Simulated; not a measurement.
# WSr2O6Co, r2SCAN: a self-consistent calculation at fixed positions

Program: an electronic-structure code (development build), plane waves with its own PAW datasets. The cell matches entry 1541622 of the Crystallography Open Database, at 0.983 times its volume per atom.

## Input

Lengths are in Å, energies in eV and positions fractional. Keys for the starting density, mixing and convergence are left out.

```yaml
crystal:
  lattice:
    - [0.0, 3.929127, 3.929127]
    - [3.929127, 0.0, 3.929127]
    - [3.929127, 3.929127, 0.0]
  atoms:
    - { symbol: W, position: [0.0, 0.0, 0.0] }
    - { symbol: Sr, position: [0.25, 0.25, 0.25] }
    - { symbol: Sr, position: [0.75, 0.75, 0.75] }
    - { symbol: O, position: [0.75, 0.25, 0.25] }
    - { symbol: O, position: [0.25, 0.75, 0.25] }
    - { symbol: O, position: [0.25, 0.75, 0.75] }
    - { symbol: O, position: [0.75, 0.25, 0.75] }
    - { symbol: O, position: [0.25, 0.25, 0.75] }
    - { symbol: O, position: [0.75, 0.75, 0.25] }
    - { symbol: Co, position: [0.5, 0.5, 0.5] }
kpoints:
  mp_grid: { grid: [4, 4, 4], shift: [0.0, 0.0, 0.0] }
magnetization:
  spin_polarized: false
scf:
  occupations: { method: fermi_dirac }
  lower_state_search: "off"
hamiltonian:
  pseudopotentials: { kind: paw }
  xc: r2scan
basis:
  ecutwfc: 500
```

## Result

- Free energy: -26059.9475 eV per cell, -2605.9947 eV per atom (its zero depends on the PAW datasets)
- Energy extrapolated to zero smearing: -26059.8675 eV per cell
- Valence electrons: 87
- k-points at the start of the run: 8
- Spin: not polarised

Electrons near each atom are the smooth valence density's integral over a sphere (radii in Å: W 1.40, Sr 1.40, O 0.95, Co 1.39). The spheres may overlap, only waves up to 11 Å⁻¹ are summed, and the values aren't ionic charges.

| Atom | Electrons |
|---|---|
| W 1 | 13.15 |
| Sr 2 | 8.01 |
| Sr 3 | 8.01 |
| O 4 | 5.76 |
| O 5 | 5.76 |
| O 6 | 5.76 |
| O 7 | 5.76 |
| O 8 | 5.76 |
| O 9 | 5.76 |
| Co 10 | 17.36 |

Long-wave Fourier components of the smooth valence density, as its integral over the cell times exp(-iG·r), in electrons:

| h k l | d, Å | Re | Im |
|---|---|---|---|
| 0 0 1 | 4.537 | -4.57 | 0.00 |
| 0 1 0 | 4.537 | -4.57 | 0.00 |
| 1 0 0 | 4.537 | -4.57 | 0.00 |
| 1 1 1 | 4.537 | -4.57 | 0.00 |
| 0 1 1 | 3.929 | 21.2 | 0.00 |
| 1 0 1 | 3.929 | 21.2 | 0.00 |
| 1 1 0 | 3.929 | 21.2 | 0.00 |
| 0 1 -1 | 2.778 | 18.3 | 0.00 |
| 1 0 -1 | 2.778 | 18.3 | 0.00 |
| 1 1 2 | 2.778 | 18.3 | 0.00 |
| 1 2 1 | 2.778 | 18.3 | 0.00 |
| 1 -1 0 | 2.778 | 18.3 | 0.00 |
| 2 1 1 | 2.778 | 18.3 | 0.00 |
| 0 1 2 | 2.369 | -5.67 | 0.00 |

This state isn't known to be the ground state.
